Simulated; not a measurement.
# Fe6Ge6Pb, PBE: a self-consistent calculation at fixed positions

Program: an electronic-structure code (development build), plane waves with its own PAW datasets. The cell is a known structure type with other elements put in, then strained and with its atoms displaced. It was generated, and needn't be a real material.

## Input

Lengths are in Å, energies in eV and positions fractional. Keys for the starting density, mixing and convergence are left out.

```yaml
crystal:
  lattice:
    - [2.641149, 4.528841, 0.013326]
    - [-2.592281, 4.500627, -0.041836]
    - [0.087582, -0.026134, 8.336039]
  atoms:
    - { symbol: Fe, position: [0.492514, 0.506865, 0.228295] }
    - { symbol: Fe, position: [0.467993, 0.012635, 0.21435] }
    - { symbol: Fe, position: [0.961636, 0.540548, 0.25225] }
    - { symbol: Fe, position: [0.027453, 0.470809, 0.753408] }
    - { symbol: Fe, position: [0.465801, 0.03537, 0.786563] }
    - { symbol: Fe, position: [0.524749, 0.489123, 0.748256] }
    - { symbol: Ge, position: [0.370609, 0.313615, 0.991796] }
    - { symbol: Ge, position: [0.648299, 0.66629, 0.011293] }
    - { symbol: Pb, position: [0.011812, 0.972432, 0.986349] }
    - { symbol: Ge, position: [0.990255, 0.978861, 0.340148] }
    - { symbol: Ge, position: [0.985224, 0.009387, 0.659741] }
    - { symbol: Ge, position: [0.313628, 0.317046, 0.487181] }
    - { symbol: Ge, position: [0.651323, 0.645037, 0.491688] }
kpoints:
  mp_grid: { grid: [4, 4, 2], shift: [0.0, 0.0, 0.5] }
magnetization:
  spin_polarized: false
scf:
  occupations: { method: fermi_dirac }
  lower_state_search: "off"
hamiltonian:
  pseudopotentials: { kind: paw }
  xc: pbe
basis:
  ecutwfc: 420
```

## Result

- Free energy: -64555.3789 eV per cell, -4965.7984 eV per atom (its zero depends on the PAW datasets)
- Energy extrapolated to zero smearing: -64555.0200 eV per cell
- Valence electrons: 194
- k-points at the start of the run: 16
- Spin: not polarised

Electrons near each atom are the smooth valence density's integral over a sphere (radii in Å: Fe 1.40, Ge 1.40, Pb 1.40). The spheres may overlap, only waves up to 11 Å⁻¹ are summed, and the values aren't ionic charges.

| Atom | Electrons |
|---|---|
| Fe 1 | 15.91 |
| Fe 2 | 15.90 |
| Fe 3 | 15.86 |
| Fe 4 | 15.80 |
| Fe 5 | 16.03 |
| Fe 6 | 15.81 |
| Ge 7 | 13.52 |
| Ge 8 | 13.35 |
| Pb 9 | 12.10 |
| Ge 10 | 12.88 |
| Ge 11 | 12.89 |
| Ge 12 | 12.83 |
| Ge 13 | 12.88 |

Long-wave Fourier components of the smooth valence density, as its integral over the cell times exp(-iG·r), in electrons:

| h k l | d, Å | Re | Im |
|---|---|---|---|
| 0 0 1 | 8.335 | 7.40 | -0.82 |
| 1 0 0 | 4.549 | -20.0 | -2.58 |
| 1 1 0 | 4.514 | -14.5 | -1.65 |
| 0 1 0 | 4.506 | -16.0 | -2.95 |
| 0 0 2 | 4.167 | -31.9 | 1.40 |
| 1 0 1 | 4.018 | -9.90 | 0.75 |
| 0 1 -1 | 4.000 | -8.46 | -0.20 |
| 1 1 -1 | 3.980 | -4.94 | -0.09 |
| 1 0 -1 | 3.968 | -16.7 | -2.83 |
| 1 1 1 | 3.959 | -4.73 | 3.58 |
| 0 1 1 | 3.929 | 14.4 | 2.09 |
| 1 0 2 | 3.096 | 0.64 | 5.18 |
| 0 1 -2 | 3.093 | 3.83 | -0.93 |
| 1 1 -2 | 3.072 | 8.07 | 4.24 |

This state isn't known to be the ground state.
